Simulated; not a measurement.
# N2Nb2Cr2, r2SCAN0: a self-consistent calculation at fixed positions

Program: an electronic-structure code (development build), plane waves with its own PAW datasets. The cell is strained, with displaced atoms. It was generated, and needn't be a real material.

## Input

Lengths are in Å, energies in eV and positions fractional. Keys for the starting density, mixing and convergence are left out.

```yaml
crystal:
  lattice:
    - [3.012701, -0.007266, 0.003518]
    - [-0.007266, 2.985051, 0.029349]
    - [0.008561, 0.071424, 7.275656]
  atoms:
    - { symbol: "N", position: [0.008247, 0.52251, 0.350064] }
    - { symbol: "N", position: [0.497354, 0.047831, 0.656388] }
    - { symbol: Nb, position: [0.988228, 0.491611, 0.671025] }
    - { symbol: Nb, position: [0.512749, 0.01134, 0.329546] }
    - { symbol: Cr, position: [0.990975, 0.495235, 0.097017] }
    - { symbol: Cr, position: [0.497662, 0.993919, 0.920961] }
kpoints:
  mp_grid: { grid: [4, 4, 2], shift: [0, 0, 0] }
magnetization:
  spin_polarized: false
scf:
  occupations: { method: methfessel_paxton, width: 0.1774 }
hamiltonian:
  pseudopotentials: { kind: paw }
  xc: r2scan0
basis:
  ecutwfc: 500
```

## Result

The hybrid ran on the mesh above. Its free energy and density were then corrected to a 6×6×3 mesh, by adding the change that an r2SCAN run showed between the two meshes.

- Free energy: -16658.1958 eV per cell, -2776.3660 eV per atom (its zero depends on the PAW datasets)
- Valence electrons: 64
- k-points at the start of the run: 20
- Spin: not polarised

Electrons near each atom are the smooth valence density's integral over a sphere (radii in Å: N 1.02, Nb 1.40, Cr 1.40). The spheres may overlap, only waves up to 11 Å⁻¹ are summed, and the values aren't ionic charges.

| Atom | Electrons |
|---|---|
| N 1 | 5.30 |
| N 2 | 5.28 |
| Nb 3 | 11.85 |
| Nb 4 | 11.84 |
| Cr 5 | 14.26 |
| Cr 6 | 14.04 |

Long-wave Fourier components of the smooth valence density, as the integral over the cell of the density times exp(-iG·r), in electrons:

| h k l | d, Å | Re | Im |
|---|---|---|---|
| 0 0 1 | 7.275 | 5.86 | -1.12 |
| 0 0 2 | 3.637 | -2.13 | -0.94 |
| 1 0 0 | 3.013 | -0.02 | 1.23 |
| 0 1 0 | 2.985 | -0.13 | -1.32 |
| 1 0 1 | 2.786 | -0.32 | -3.70 |
| 1 0 -1 | 2.781 | -0.91 | 3.67 |
| 0 1 1 | 2.780 | 1.43 | 4.26 |
| 0 1 -1 | 2.742 | -0.09 | -2.87 |
| 0 0 3 | 2.425 | 14.1 | -0.14 |
| 0 1 2 | 2.330 | -0.12 | 17.3 |
| 1 0 2 | 2.323 | -0.80 | -16.8 |
| 1 0 -2 | 2.317 | -1.93 | 16.2 |
| 0 1 -2 | 2.285 | 2.87 | -15.7 |
| 1 -1 0 | 2.126 | -26.6 | -1.01 |

This state isn't known to be the ground state. Spin polarisation was switched off, and a magnetic state may lie much lower.
